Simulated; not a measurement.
# TlS2Cr, PBEsol: a self-consistent calculation at fixed positions

Program: an electronic-structure code (development build), plane waves with its own PAW datasets. The cell matches entry 1530653 of the Crystallography Open Database, at 1.018 times its volume per atom.

## Input

Lengths are in Å, energies in eV and positions fractional. Keys for the starting density, mixing and convergence are left out.

```yaml
crystal:
  lattice:
    - [3.559076, 0.0, 0.0]
    - [-1.779538, 3.082252, 0.0]
    - [-1.779538, 1.027414, 7.350196]
  atoms:
    - { symbol: Tl, position: [0.1667, 0.8333, 0.5001] }
    - { symbol: S, position: [0.39, 0.61, 0.17] }
    - { symbol: Cr, position: [0.0, 0.0, 0.0] }
    - { symbol: S, position: [0.61, 0.39, 0.83] }
kpoints:
  mp_grid: { grid: [6, 6, 3], shift: [0.0, 0.0, 0.5] }
magnetization:
  spin_polarized: false
scf:
  occupations: { method: cold, width: 0.1413 }
  lower_state_search: "off"
hamiltonian:
  pseudopotentials: { kind: paw }
  xc: pbesol
basis:
  ecutwfc: 420
```

## Result

- Free energy: -16415.8833 eV per cell, -4103.9708 eV per atom (its zero depends on the PAW datasets)
- Energy extrapolated to zero smearing: -16415.8695 eV per cell
- Valence electrons: 39
- k-points at the start of the run: 34
- Spin: not polarised

Electrons near each atom are the smooth valence density's integral over a sphere (radii in Å: Tl 1.40, S 1.32, Cr 1.40). The spheres may overlap, only waves up to 11 Å⁻¹ are summed, and the values aren't ionic charges.

| Atom | Electrons |
|---|---|
| Tl 1 | 11.18 |
| S 2 | 5.34 |
| Cr 3 | 13.48 |
| S 4 | 5.35 |

Long-wave Fourier components of the smooth valence density, as its integral over the cell times exp(-iG·r), in electrons:

| h k l | d, Å | Re | Im |
|---|---|---|---|
| 0 0 1 | 7.350 | 6.52 | 0.01 |
| 0 0 2 | 3.675 | 15.0 | -0.01 |
| 0 1 0 | 3.053 | 8.81 | 6.09 |
| 1 0 0 | 3.053 | 8.81 | -6.09 |
| 1 -1 -1 | 3.053 | 8.81 | 6.09 |
| 0 1 1 | 2.968 | 6.84 | -5.92 |
| 1 0 -1 | 2.968 | 6.84 | 5.92 |
| 1 -1 0 | 2.968 | 6.84 | -5.92 |
| 0 1 -1 | 2.690 | 1.70 | -5.29 |
| 1 0 1 | 2.690 | 1.70 | 5.29 |
| 1 -1 -2 | 2.690 | 1.70 | -5.29 |
| 0 1 2 | 2.526 | 14.4 | 4.87 |
| 1 0 -2 | 2.526 | 14.4 | -4.87 |
| 1 -1 1 | 2.526 | 14.4 | 4.87 |

This state isn't known to be the ground state.
